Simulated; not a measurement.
# Ni2Si2Nb2, PBE with spin-orbit coupling: a self-consistent calculation at fixed positions

Program: an electronic-structure code (development build), plane waves with its own PAW datasets. The cell is a known structure type with other elements put in, at an estimated volume. It was generated, and needn't be a real material.

## Input

Lengths are in Å, energies in eV and positions fractional. Keys for the starting density, mixing and convergence are left out.

```yaml
crystal:
  lattice:
    - [3.53536239, 0.0, 0.0]
    - [1.76768119, -7.27518673, 0.0]
    - [0.0, 0.0, -3.36984504]
  atoms:
    - { symbol: Ni, position: [0.293, 0.414, 0.75], spin: 2, spin_axis: [0.0, 0.0, -1.0] }
    - { symbol: Ni, position: [0.707, 0.586, 0.25], spin: 2, spin_axis: [0.0, 0.0, -1.0] }
    - { symbol: Si, position: [0.46, 0.08, 0.75] }
    - { symbol: Si, position: [0.54, 0.92, 0.25] }
    - { symbol: Nb, position: [0.099, 0.802, 0.75], spin: 1, spin_axis: [0.0, 0.0, -1.0] }
    - { symbol: Nb, position: [0.901, 0.198, 0.25], spin: 1, spin_axis: [0.0, 0.0, -1.0] }
kpoints:
  mp_grid: { grid: [5, 3, 5], shift: [0.0, 0.0, 0.5] }
magnetization:
  noncollinear: true
  spin_orbit: true
scf:
  occupations: { method: fermi_dirac }
hamiltonian:
  pseudopotentials: { kind: paw_fr }
  xc: pbe
basis:
  ecutwfc: 420
```

## Result

- Free energy: -22058.4303 eV per cell, -3676.4050 eV per atom (its zero depends on the PAW datasets)
- Energy extrapolated to zero smearing: -22058.3590 eV per cell
- Valence electrons: 70
- k-points at the start of the run: 24
- Spin: spinor wavefunctions, with every site's spin moment under 0.01 μB

Electrons near each atom are the smooth valence density's integral over a sphere (radii in Å: Ni 1.38, Si 1.40, Nb 1.40). The spheres may overlap, only waves up to 11 Å⁻¹ are summed, and the values aren't ionic charges.

| Atom | Electrons |
|---|---|
| Ni 1 | 17.47 |
| Ni 2 | 17.47 |
| Si 3 | 4.58 |
| Si 4 | 4.58 |
| Nb 5 | 11.43 |
| Nb 6 | 11.43 |

Long-wave Fourier components of the smooth valence density, as its integral over the cell times exp(-iG·r), in electrons:

| h k l | d, Å | Re | Im |
|---|---|---|---|
| 0 1 0 | 7.275 | -16.2 | 0.00 |
| 0 2 0 | 3.638 | 2.85 | 0.00 |
| 1 0 0 | 3.435 | 1.92 | 0.00 |
| 1 1 0 | 3.435 | 1.92 | 0.00 |
| 0 1 1 | 3.058 | 2.22 | 0.00 |
| 0 1 -1 | 3.058 | -2.22 | 0.00 |
| 1 2 0 | 2.857 | 14.1 | 0.00 |
| 1 -1 0 | 2.857 | 14.1 | 0.00 |
| 0 2 1 | 2.472 | -27.2 | 0.00 |
| 0 2 -1 | 2.472 | 27.2 | 0.00 |
| 0 3 0 | 2.425 | -7.17 | 0.00 |
| 1 0 1 | 2.406 | 29.1 | 0.00 |
| 1 0 -1 | 2.406 | -29.1 | 0.00 |
| 1 1 1 | 2.406 | -29.1 | 0.00 |

This state isn't known to be the ground state.
